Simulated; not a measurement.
# H6Os2Hg6, a composed functional: a self-consistent calculation at fixed positions

Program: an electronic-structure code (development build), plane waves with its own PAW datasets. The cell is a known structure type with other elements put in, then strained and with its atoms displaced. It was generated, and needn't be a real material.

## Input

Lengths are in Å, energies in eV and positions fractional. Keys for the starting density, mixing and convergence are left out.

```yaml
crystal:
  lattice:
    - [6.976629, -0.055397, -0.047622]
    - [-3.53629, 6.606213, -0.114372]
    - [-0.026904, -0.090144, 4.151458]
  atoms:
    - { symbol: H, position: [0.2308, 0.143023, 0.243824] }
    - { symbol: H, position: [0.091015, 0.235296, 0.753953] }
    - { symbol: H, position: [0.859097, 0.088758, 0.251965] }
    - { symbol: H, position: [0.768383, 0.860594, 0.752076] }
    - { symbol: H, position: [0.906037, 0.769672, 0.24934] }
    - { symbol: H, position: [0.136166, 0.905223, 0.748556] }
    - { symbol: Os, position: [0.336698, 0.670936, 0.243564], spin: 2.0 }
    - { symbol: Os, position: [0.666643, 0.334034, 0.748105], spin: 2.0 }
    - { symbol: Hg, position: [0.39618, 0.310337, 0.254215] }
    - { symbol: Hg, position: [0.085722, 0.395112, 0.744948] }
    - { symbol: Hg, position: [0.687324, 0.080199, 0.251447] }
    - { symbol: Hg, position: [0.60812, 0.691695, 0.743372] }
    - { symbol: Hg, position: [0.916613, 0.607079, 0.246394] }
    - { symbol: Hg, position: [0.30948, 0.913643, 0.749279] }
kpoints:
  mp_grid: { grid: [3, 3, 4], shift: [0.5, 0.0, 0.5] }
magnetization:
  spin_polarized: true
scf:
  occupations: { method: fermi_dirac, width: 0.0424 }
hamiltonian:
  pseudopotentials: { kind: paw }
  xc:
    exchange: { pbe: { weight: 1.0, kappa: 0.538, mu: 0.1442 } }
    correlation: { pbe: 1.0 }
basis:
  ecutwfc: 420
```

## Result

- Free energy: -104678.1559 eV per cell, -7477.0111 eV per atom (its zero depends on the PAW datasets)
- Energy extrapolated to zero smearing: -104678.1258 eV per cell
- Valence electrons: 158
- k-points at the start of the run: 18
- Spin: collinear
- Total spin moment of the cell: about 1.4 μB

Electrons near each atom are the smooth valence density's integral over a sphere (radii in Å: H 0.66, Os 1.40, Hg 1.40). The spheres may overlap, only waves up to 11 Å⁻¹ are summed, and the values aren't ionic charges. The spin moments are the program's own, from other spheres that don't overlap.

| Atom | Electrons | Spin moment, μB |
|---|---|---|
| H 1 | 1.21 | 0.01 |
| H 2 | 1.24 | 0.01 |
| H 3 | 1.41 | 0.01 |
| H 4 | 1.23 | 0.01 |
| H 5 | 1.14 | 0.01 |
| H 6 | 1.37 | 0.01 |
| Os 7 | 14.73 | 0.49 |
| Os 8 | 14.72 | 0.52 |
| Hg 9 | 19.11 | 0.01 |
| Hg 10 | 19.11 | 0.01 |
| Hg 11 | 19.12 | 0.01 |
| Hg 12 | 19.11 | 0.01 |
| Hg 13 | 19.09 | 0.01 |
| Hg 14 | 19.12 | 0.01 |

Long-wave Fourier components of the smooth valence density, as its integral over the cell times exp(-iG·r), in electrons:

| h k l | d, Å | Re | Im |
|---|---|---|---|
| 0 1 0 | 6.573 | -21.1 | 1.11 |
| 1 -1 0 | 6.202 | -21.3 | 0.02 |
| 1 0 0 | 6.122 | -21.7 | 0.20 |
| 0 0 1 | 4.148 | -1.01 | -0.01 |
| 1 -2 0 | 3.737 | -10.9 | 1.24 |
| 1 1 0 | 3.685 | -11.4 | 0.17 |
| 0 1 -1 | 3.578 | 5.01 | 1.29 |
| 2 -1 0 | 3.488 | -10.4 | 0.44 |
| 1 0 -1 | 3.486 | -4.60 | -0.90 |
| 1 -1 1 | 3.461 | -5.91 | -0.37 |
| 0 1 1 | 3.442 | -4.69 | 0.22 |
| 1 -1 -1 | 3.436 | 4.46 | -0.37 |
| 1 0 1 | 3.384 | 5.70 | 0.27 |
| 0 2 0 | 3.287 | -11.6 | 1.08 |

This state isn't known to be the ground state.
